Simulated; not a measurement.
# SnLiMgPd, a composed functional: a self-consistent calculation at fixed positions

Program: an electronic-structure code (development build), plane waves with its own PAW datasets. The cell matches entry 7221473 of the Crystallography Open Database, at 1.025 times its volume per atom.

## Input

Lengths are in Å, energies in eV and positions fractional. Keys for the starting density, mixing and convergence are left out.

```yaml
crystal:
  lattice:
    - [0.0, 3.236772, 3.236772]
    - [3.236772, 0.0, 3.236772]
    - [3.236772, 3.236772, 0.0]
  atoms:
    - { symbol: Sn, position: [0.0, 0.0, 0.0] }
    - { symbol: Li, position: [0.75, 0.75, 0.75] }
    - { symbol: Mg, position: [0.5, 0.5, 0.5] }
    - { symbol: Pd, position: [0.25, 0.25, 0.25] }
kpoints:
  mp_grid: { grid: [5, 5, 5], shift: [0.0, 0.0, 0.0] }
magnetization:
  spin_polarized: false
scf:
  occupations: { method: gaussian, width: 0.027 }
  lower_state_search: "off"
hamiltonian:
  pseudopotentials: { kind: paw }
  xc:
    exchange: { pbe: { weight: 1.0, kappa: 1.178, mu: 0.1052 } }
    correlation: lyp
basis:
  ecutwfc: 420
```

## Result

- Free energy: -14915.8151 eV per cell, -3728.9538 eV per atom (its zero depends on the PAW datasets)
- Energy extrapolated to zero smearing: -14915.8145 eV per cell
- Valence electrons: 45
- k-points at the start of the run: 10
- Spin: not polarised

Electrons near each atom are the smooth valence density's integral over a sphere (radii in Å: Sn 1.40, Li 1.40, Mg 1.40, Pd 1.40). The spheres may overlap, only waves up to 11 Å⁻¹ are summed, and the values aren't ionic charges.

| Atom | Electrons |
|---|---|
| Sn 1 | 12.39 |
| Li 2 | 2.84 |
| Mg 3 | 9.00 |
| Pd 4 | 17.39 |

Long-wave Fourier components of the smooth valence density, as its integral over the cell times exp(-iG·r), in electrons:

| h k l | d, Å | Re | Im |
|---|---|---|---|
| 0 1 0 | 3.737 | 1.89 | -11.4 |
| 1 0 0 | 3.737 | 1.89 | -11.4 |
| 1 1 1 | 3.737 | 1.89 | 11.4 |
| 0 0 1 | 3.737 | 1.89 | -11.4 |
| 0 1 1 | 3.237 | 1.73 | 0.00 |
| 1 0 1 | 3.237 | 1.73 | 0.00 |
| 1 1 0 | 3.237 | 1.73 | 0.00 |
| 1 1 2 | 2.289 | 22.7 | 0.00 |
| 1 2 1 | 2.289 | 22.7 | 0.00 |
| 1 -1 0 | 2.289 | 22.7 | 0.00 |
| 2 1 1 | 2.289 | 22.7 | 0.00 |
| 0 1 -1 | 2.289 | 22.7 | 0.00 |
| 1 0 -1 | 2.289 | 22.7 | 0.00 |
| 1 2 2 | 1.952 | -0.65 | -5.58 |

This state isn't known to be the ground state.
